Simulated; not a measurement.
# ThCl6Cs2, r2SCAN: a self-consistent calculation at fixed positions

Program: an electronic-structure code (development build), plane waves with its own PAW datasets. The cell is strained, with displaced atoms. It was generated, and needn't be a real material.

## Input

Lengths are in Å, energies in eV and positions fractional. Keys for the starting density, mixing and convergence are left out.

```yaml
crystal:
  lattice:
    - [7.804825, -0.013477, 0.057034]
    - [-3.914084, 6.737297, -0.021841]
    - [0.045229, 0.006113, 6.216046]
  atoms:
    - { symbol: Th, position: [0.001893, 0.009876, 0.012198] }
    - { symbol: Cl, position: [0.191801, 0.821342, 0.234867] }
    - { symbol: Cl, position: [0.197098, 0.37127, 0.266872] }
    - { symbol: Cl, position: [0.63926, 0.832849, 0.253492] }
    - { symbol: Cl, position: [0.831409, 0.176645, 0.748099] }
    - { symbol: Cl, position: [0.371765, 0.176448, 0.732747] }
    - { symbol: Cl, position: [0.852171, 0.637109, 0.738456] }
    - { symbol: Cs, position: [0.343141, 0.661617, 0.737853] }
    - { symbol: Cs, position: [0.65749, 0.346729, 0.272323] }
kpoints:
  mp_grid: { grid: [3, 3, 3], shift: [0.5, 0.0, 0.0] }
magnetization:
  spin_polarized: false
scf:
  occupations: { method: fermi_dirac }
  lower_state_search: "off"
hamiltonian:
  pseudopotentials: { kind: paw }
  xc: r2scan
basis:
  ecutwfc: 500
```

## Result

- Free energy: -31138.4002 eV per cell, -3459.8222 eV per atom (its zero depends on the PAW datasets)
- Energy extrapolated to zero smearing: -31138.4002 eV per cell
- Valence electrons: 72
- k-points at the start of the run: 14
- Spin: not polarised

Electrons near each atom are the smooth valence density's integral over a sphere (radii in Å: Th 1.40, Cl 1.28, Cs 1.40). The spheres may overlap, only waves up to 11 Å⁻¹ are summed, and the values aren't ionic charges.

| Atom | Electrons |
|---|---|
| Th 1 | 8.23 |
| Cl 2 | 6.18 |
| Cl 3 | 6.19 |
| Cl 4 | 6.19 |
| Cl 5 | 6.19 |
| Cl 6 | 6.18 |
| Cl 7 | 6.17 |
| Cs 8 | 6.67 |
| Cs 9 | 6.67 |

Long-wave Fourier components of the smooth valence density, as its integral over the cell times exp(-iG·r), in electrons:

| h k l | d, Å | Re | Im |
|---|---|---|---|
| 1 -1 0 | 6.762 | 4.14 | 0.26 |
| 1 0 0 | 6.741 | 4.04 | -1.12 |
| 0 1 0 | 6.731 | 4.29 | -0.26 |
| 0 0 1 | 6.215 | 5.71 | -0.52 |
| 1 -1 1 | 4.603 | 8.04 | -0.86 |
| 1 0 1 | 4.601 | 5.48 | 1.00 |
| 0 1 1 | 4.571 | 9.85 | 0.56 |
| 0 1 -1 | 4.562 | 5.69 | 1.22 |
| 1 -1 -1 | 4.550 | 4.24 | 1.98 |
| 1 0 -1 | 4.539 | 9.46 | -1.65 |
| 2 -1 0 | 3.902 | 5.53 | -0.41 |
| 1 -2 0 | 3.896 | 5.80 | 3.04 |
| 1 1 0 | 3.884 | 5.74 | 0.96 |
| 2 -2 0 | 3.381 | -14.8 | 2.23 |

This state isn't known to be the ground state.
